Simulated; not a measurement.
# In4HgAl2, PBEsol: a self-consistent calculation at fixed positions

Program: an electronic-structure code (development build), plane waves with its own PAW datasets. The cell is a known structure type with other elements put in, then strained and with its atoms displaced. It was generated, and needn't be a real material.

## Input

Lengths are in Å, energies in eV and positions fractional. Keys for the starting density, mixing and convergence are left out.

```yaml
crystal:
  lattice:
    - [-0.032591, 5.762469, -0.036926]
    - [5.918819, -0.032591, 0.014444]
    - [2.928444, 2.902442, -5.880469]
  atoms:
    - { symbol: In, position: [0.387975, 0.389554, 0.754389] }
    - { symbol: In, position: [0.611522, 0.128762, 0.262212] }
    - { symbol: In, position: [0.860206, 0.841079, 0.770601] }
    - { symbol: In, position: [0.13843, 0.628506, 0.251005] }
    - { symbol: Hg, position: [0.998851, 0.999184, 0.003327] }
    - { symbol: Al, position: [0.751741, 0.233719, 0.498667] }
    - { symbol: Al, position: [0.517949, 0.492442, 0.997443] }
kpoints:
  mp_grid: { grid: [4, 4, 3], shift: [0.0, 0.5, 0.5] }
magnetization:
  spin_polarized: false
scf:
  occupations: { method: gaussian, width: 0.0395 }
  lower_state_search: "off"
hamiltonian:
  pseudopotentials: { kind: paw }
  xc: pbesol
basis:
  ecutwfc: 420
```

## Result

- Free energy: -36813.2426 eV per cell, -5259.0347 eV per atom (its zero depends on the PAW datasets)
- Energy extrapolated to zero smearing: -36813.2405 eV per cell
- Valence electrons: 78
- k-points at the start of the run: 24
- Spin: not polarised

Electrons near each atom are the smooth valence density's integral over a sphere (radii in Å: In 1.40, Hg 1.40, Al 1.40). The spheres may overlap, only waves up to 11 Å⁻¹ are summed, and the values aren't ionic charges.

| Atom | Electrons |
|---|---|
| In 1 | 11.58 |
| In 2 | 11.65 |
| In 3 | 11.65 |
| In 4 | 11.54 |
| Hg 5 | 18.83 |
| Al 6 | 2.17 |
| Al 7 | 2.45 |

Long-wave Fourier components of the smooth valence density, as its integral over the cell times exp(-iG·r), in electrons:

| h k l | d, Å | Re | Im |
|---|---|---|---|
| 0 0 1 | 5.869 | 18.3 | -0.42 |
| 0 1 0 | 5.295 | 12.9 | 0.31 |
| 0 1 1 | 5.274 | 12.8 | 0.51 |
| 1 0 1 | 5.199 | 13.8 | -1.57 |
| 1 0 0 | 5.146 | 12.5 | 2.14 |
| 1 -1 0 | 4.152 | 15.5 | -1.52 |
| 1 1 1 | 4.106 | 15.7 | -1.32 |
| 1 -1 1 | 3.410 | 17.7 | 32.6 |
| 1 1 2 | 3.373 | 11.9 | -33.0 |
| 1 -1 -1 | 3.369 | 16.5 | -32.8 |
| 1 1 0 | 3.355 | 14.3 | 32.5 |
| 0 1 -1 | 3.271 | 14.1 | 4.08 |
| 0 1 2 | 3.257 | 14.0 | -1.17 |
| 1 0 2 | 3.256 | 12.6 | 0.62 |

This state isn't known to be the ground state.
